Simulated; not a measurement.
# Br2Se4C6, r2SCAN: a self-consistent calculation at fixed positions

Program: an electronic-structure code (development build), plane waves with its own PAW datasets. The cell is a known structure type with other elements put in, then strained and with its atoms displaced. It was generated, and needn't be a real material.

## Input

Lengths are in Å, energies in eV and positions fractional. Keys for the starting density, mixing and convergence are left out.

```yaml
crystal:
  lattice:
    - [5.326287, 4.342932, -0.075462]
    - [5.2983, -4.309974, 0.091072]
    - [0.792837, 0.112314, -5.775016]
  atoms:
    - { symbol: Br, position: [0.245483, 0.23308, 0.383635] }
    - { symbol: Br, position: [0.762112, 0.760089, 0.612123] }
    - { symbol: Se, position: [0.786873, 0.413318, 0.176874] }
    - { symbol: Se, position: [0.599383, 0.202474, 0.822356] }
    - { symbol: Se, position: [0.204213, 0.590136, 0.828027] }
    - { symbol: Se, position: [0.406125, 0.7908, 0.168134] }
    - { symbol: C, position: [0.107689, 0.104718, 0.176599] }
    - { symbol: C, position: [0.897396, 0.894561, 0.821311] }
    - { symbol: C, position: [0.898862, 0.209677, 0.087066] }
    - { symbol: C, position: [0.78772, 0.101427, 0.912456] }
    - { symbol: C, position: [0.108179, 0.799113, 0.918736] }
    - { symbol: C, position: [0.213503, 0.899741, 0.081814] }
kpoints:
  mp_grid: { grid: [3, 3, 3], shift: [0.5, 0.0, 0.5] }
magnetization:
  spin_polarized: false
scf:
  occupations: { method: fermi_dirac }
  lower_state_search: "off"
hamiltonian:
  pseudopotentials: { kind: paw }
  xc: r2scan
basis:
  ecutwfc: 500
```

## Result

- Free energy: -28991.4393 eV per cell, -2415.9533 eV per atom (its zero depends on the PAW datasets)
- Energy extrapolated to zero smearing: -28991.3633 eV per cell
- Valence electrons: 102
- k-points at the start of the run: 14
- Spin: not polarised

Electrons near each atom are the smooth valence density's integral over a sphere (radii in Å: Br 1.40, Se 1.40, C 1.06). The spheres may overlap, only waves up to 11 Å⁻¹ are summed, and the values aren't ionic charges.

| Atom | Electrons |
|---|---|
| Br 1 | 6.10 |
| Br 2 | 6.07 |
| Se 3 | 15.73 |
| Se 4 | 15.90 |
| Se 5 | 15.70 |
| Se 6 | 15.84 |
| C 7 | 3.92 |
| C 8 | 3.88 |
| C 9 | 4.51 |
| C 10 | 4.82 |
| C 11 | 4.60 |
| C 12 | 4.82 |

Long-wave Fourier components of the smooth valence density, as its integral over the cell times exp(-iG·r), in electrons:

| h k l | d, Å | Re | Im |
|---|---|---|---|
| 1 0 0 | 6.686 | -3.09 | 0.40 |
| 0 1 0 | 6.679 | -2.62 | 0.39 |
| 0 0 1 | 5.773 | 32.6 | 0.08 |
| 1 1 0 | 5.264 | 18.7 | -0.14 |
| 1 0 1 | 4.641 | -1.41 | -0.16 |
| 0 1 1 | 4.493 | -0.34 | 1.82 |
| 1 -1 0 | 4.324 | -28.8 | -0.47 |
| 0 1 -1 | 4.252 | 0.42 | 0.08 |
| 1 1 1 | 4.180 | -30.2 | -0.65 |
| 1 0 -1 | 4.141 | 0.81 | -1.36 |
| 1 1 -1 | 3.653 | 70.0 | -0.36 |
| 1 -1 1 | 3.526 | -24.2 | -0.49 |
| 1 -1 -1 | 3.399 | -20.9 | 1.93 |
| 2 0 0 | 3.343 | -20.4 | -1.14 |

This state isn't known to be the ground state.
